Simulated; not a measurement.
# FeBeF4, r2SCAN: a self-consistent calculation at fixed positions

Program: an electronic-structure code (development build), plane waves with its own PAW datasets. The cell is a crystal's, with a point defect. It was generated, and needn't be a real material.

## Input

Lengths are in Å, energies in eV and positions fractional. Keys for the starting density, mixing and convergence are left out.

```yaml
crystal:
  lattice:
    - [0.023662, -0.036263, 3.462181]
    - [3.787725, -3.037831, 1.787412]
    - [3.656965, 2.909566, -1.738]
  atoms:
    - { symbol: Fe, position: [0.000645, 0.00047, 0.997034] }
    - { symbol: Be, position: [0.000745, 0.503215, 0.503203] }
    - { symbol: F, position: [0.013936, 0.739019, 0.749167] }
    - { symbol: F, position: [0.997302, 0.252468, 0.259196] }
    - { symbol: F, position: [0.510034, 0.493831, 0.507496] }
    - { symbol: F, position: [0.305206, 0.197263, 0.799377] }
kpoints:
  mp_grid: { grid: [6, 4, 4], shift: [0.0, 0.0, 0.5] }
magnetization:
  spin_polarized: false
scf:
  occupations: { method: fermi_dirac }
  lower_state_search: "off"
hamiltonian:
  pseudopotentials: { kind: paw }
  xc: r2scan
total_charge: -1
basis:
  ecutwfc: 500
```

## Result

- Free energy: -7813.5444 eV per cell, -1302.2574 eV per atom (its zero depends on the PAW datasets)
- Energy extrapolated to zero smearing: -7813.4595 eV per cell
- Valence electrons: 47
- k-points at the start of the run: 48
- Spin: not polarised

Electrons near each atom are the smooth valence density's integral over a sphere (radii in Å: Fe 1.40, Be 1.31, F 0.96). The spheres may overlap, only waves up to 11 Å⁻¹ are summed, and the values aren't ionic charges.

| Atom | Electrons |
|---|---|
| Fe 1 | 15.78 |
| Be 2 | 3.01 |
| F 3 | 6.80 |
| F 4 | 6.79 |
| F 5 | 6.81 |
| F 6 | 6.79 |

Long-wave Fourier components of the smooth valence density, as its integral over the cell times exp(-iG·r), in electrons:

| h k l | d, Å | Re | Im |
|---|---|---|---|
| 0 1 0 | 4.708 | 7.83 | -6.32 |
| 0 0 1 | 4.549 | 7.78 | 6.59 |
| 0 1 1 | 3.720 | 13.2 | 0.23 |
| 1 1 0 | 3.154 | 11.5 | -0.13 |
| 1 0 -1 | 3.123 | 10.4 | -0.14 |
| 1 1 -1 | 3.014 | 15.7 | 5.08 |
| 1 0 0 | 2.960 | 15.3 | -5.25 |
| 0 1 -1 | 2.954 | 23.6 | -2.40 |
| 1 2 0 | 2.376 | -5.60 | 4.16 |
| 0 2 0 | 2.354 | 1.59 | -3.02 |
| 1 -1 -1 | 2.324 | -5.64 | -3.94 |
| 0 2 1 | 2.316 | 7.67 | -4.29 |
| 1 0 -2 | 2.309 | -5.22 | 3.76 |
| 1 1 1 | 2.309 | -5.50 | -3.63 |

This state isn't known to be the ground state.
